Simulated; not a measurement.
# Sr2F2Bi2S4, a composed functional: a self-consistent calculation at fixed positions

Program: an electronic-structure code (development build), plane waves with its own PAW datasets. The cell is strained, with displaced atoms. It was generated, and needn't be a real material.

## Input

Lengths are in Å, energies in eV and positions fractional. Keys for the starting density, mixing and convergence are left out.

```yaml
crystal:
  lattice:
    - [3.934216, 0.050435, -0.026415]
    - [0.050435, 4.183279, 0.176136]
    - [-0.089456, 0.596505, 14.546632]
  atoms:
    - { symbol: Sr, position: [0.215735, 0.264183, 0.098035] }
    - { symbol: Sr, position: [0.679703, 0.735255, 0.898364] }
    - { symbol: F, position: [0.761757, 0.268688, 0.990585] }
    - { symbol: F, position: [0.300241, 0.745915, 0.997817] }
    - { symbol: Bi, position: [0.307567, 0.284332, 0.625963] }
    - { symbol: Bi, position: [0.762564, 0.702408, 0.36585] }
    - { symbol: S, position: [0.235739, 0.211187, 0.364109] }
    - { symbol: S, position: [0.760262, 0.70119, 0.630423] }
    - { symbol: S, position: [0.208339, 0.285894, 0.801423] }
    - { symbol: S, position: [0.766466, 0.695398, 0.189313] }
kpoints:
  mp_grid: { grid: [5, 4, 2], shift: [0.5, 0.0, 0.0] }
magnetization:
  spin_polarized: false
scf:
  occupations: { method: gaussian, width: 0.0106 }
  lower_state_search: "off"
hamiltonian:
  pseudopotentials: { kind: paw }
  xc:
    exchange: { pbe: { weight: 1.0, kappa: 0.552, mu: 0.1449 } }
    correlation: lyp
basis:
  ecutwfc: 420
```

## Result

- Free energy: -36635.9004 eV per cell, -3663.5900 eV per atom (its zero depends on the PAW datasets)
- Energy extrapolated to zero smearing: -36635.9002 eV per cell
- Valence electrons: 88
- k-points at the start of the run: 22
- Spin: not polarised

Electrons near each atom are the smooth valence density's integral over a sphere (radii in Å: Sr 1.40, F 0.96, Bi 1.40, S 1.32). The spheres may overlap, only waves up to 11 Å⁻¹ are summed, and the values aren't ionic charges.

| Atom | Electrons |
|---|---|
| Sr 1 | 8.04 |
| Sr 2 | 8.18 |
| F 3 | 6.72 |
| F 4 | 6.74 |
| Bi 5 | 12.73 |
| Bi 6 | 12.65 |
| S 7 | 5.22 |
| S 8 | 5.28 |
| S 9 | 5.27 |
| S 10 | 5.30 |

Long-wave Fourier components of the smooth valence density, as the integral over the cell of the density times exp(-iG·r), in electrons:

| h k l | d, Å | Re | Im |
|---|---|---|---|
| 0 0 1 | 14.508 | 5.82 | 0.17 |
| 0 0 2 | 7.254 | 7.84 | 0.54 |
| 0 0 3 | 4.836 | 24.9 | 2.30 |
| 0 1 0 | 4.171 | -9.74 | -0.40 |
| 0 1 1 | 4.101 | 9.94 | 0.06 |
| 1 0 0 | 3.933 | -3.54 | 0.58 |
| 0 1 -1 | 3.923 | -7.52 | 1.14 |
| 1 0 -1 | 3.810 | -8.69 | 4.74 |
| 1 0 1 | 3.782 | 7.66 | -4.78 |
| 0 1 2 | 3.754 | -16.8 | 0.97 |
| 0 0 4 | 3.627 | -21.1 | -0.91 |
| 0 1 -2 | 3.493 | 17.3 | -1.80 |
| 1 0 -2 | 3.479 | 14.1 | -1.54 |
| 1 0 2 | 3.437 | -19.5 | 0.29 |

This state isn't known to be the ground state.
